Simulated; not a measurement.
# Pd2H6Eu2, r2SCAN: a self-consistent calculation at fixed positions

Program: an electronic-structure code (development build), plane waves with its own PAW datasets. The cell is strained, with displaced atoms. It was generated, and needn't be a real material.

## Input

Lengths are in Å, energies in eV and positions fractional. Keys for the starting density, mixing and convergence are left out.

```yaml
crystal:
  lattice:
    - [7.945358, 0.134529, -0.028827]
    - [0.067264, 3.697125, 0.005843]
    - [-0.014413, 0.005843, 3.759166]
  atoms:
    - { symbol: Pd, position: [0.002104, 0.000612, 0.986203] }
    - { symbol: Pd, position: [0.502184, 0.008369, 0.978966] }
    - { symbol: H, position: [0.25581, 0.006388, 0.036443] }
    - { symbol: H, position: [0.755965, 0.00874, 0.980301] }
    - { symbol: H, position: [0.002558, 0.484687, 0.020506] }
    - { symbol: H, position: [0.492065, 0.505981, 0.991627] }
    - { symbol: H, position: [0.000296, 0.005147, 0.498093] }
    - { symbol: H, position: [0.50588, 0.028343, 0.503038] }
    - { symbol: Eu, position: [0.236131, 0.478288, 0.485987] }
    - { symbol: Eu, position: [0.749579, 0.495606, 0.487312] }
kpoints:
  mp_grid: { grid: [3, 5, 5], shift: [0.0, 0.5, 0.0] }
magnetization:
  spin_polarized: true
scf:
  occupations: { method: fermi_dirac }
hamiltonian:
  pseudopotentials: { kind: paw }
  xc: r2scan
basis:
  ecutwfc: 500
```

## Result

- Free energy: -31633.2905 eV per cell, -3163.3291 eV per atom (its zero depends on the PAW datasets)
- Energy extrapolated to zero smearing: -31633.2229 eV per cell
- Valence electrons: 76
- k-points at the start of the run: 38
- Spin: collinear
- Total spin moment of the cell: about 14.0 μB

Electrons near each atom are the smooth valence density's integral over a sphere (radii in Å: Pd 1.40, H 0.66, Eu 1.40). The spheres may overlap, only waves up to 11 Å⁻¹ are summed, and the values aren't ionic charges. The spin moments are the program's own, from other spheres that don't overlap.

| Atom | Electrons | Spin moment, μB |
|---|---|---|
| Pd 1 | 17.55 | 0.01 |
| Pd 2 | 17.51 | 0.01 |
| H 3 | 0.64 | -0.01 |
| H 4 | 0.64 | -0.01 |
| H 5 | 0.67 | -0.01 |
| H 6 | 0.66 | -0.01 |
| H 7 | 0.66 | -0.01 |
| H 8 | 0.66 | -0.01 |
| Eu 9 | 14.82 | 6.64 |
| Eu 10 | 14.81 | 6.70 |

Long-wave Fourier components of the smooth valence density, as its integral over the cell times exp(-iG·r), in electrons:

| h k l | d, Å | Re | Im |
|---|---|---|---|
| 1 0 0 | 7.941 | 1.29 | 0.04 |
| 2 0 0 | 3.971 | 5.84 | -2.79 |
| 0 0 1 | 3.759 | 5.56 | 0.90 |
| 0 1 0 | 3.695 | 5.71 | -2.93 |
| 1 0 -1 | 3.408 | -0.47 | 0.71 |
| 1 1 0 | 3.396 | -2.01 | 0.45 |
| 1 0 1 | 3.388 | -1.21 | -0.92 |
| 1 -1 0 | 3.306 | 0.27 | -0.55 |
| 2 1 0 | 2.754 | 37.9 | 1.75 |
| 2 0 -1 | 2.740 | 38.0 | -2.69 |
| 2 0 1 | 2.720 | 37.5 | 5.06 |
| 2 -1 0 | 2.659 | 37.1 | 0.27 |
| 3 0 0 | 2.647 | -2.16 | -0.33 |
| 0 1 1 | 2.640 | 36.6 | 4.57 |

This state isn't known to be the ground state.
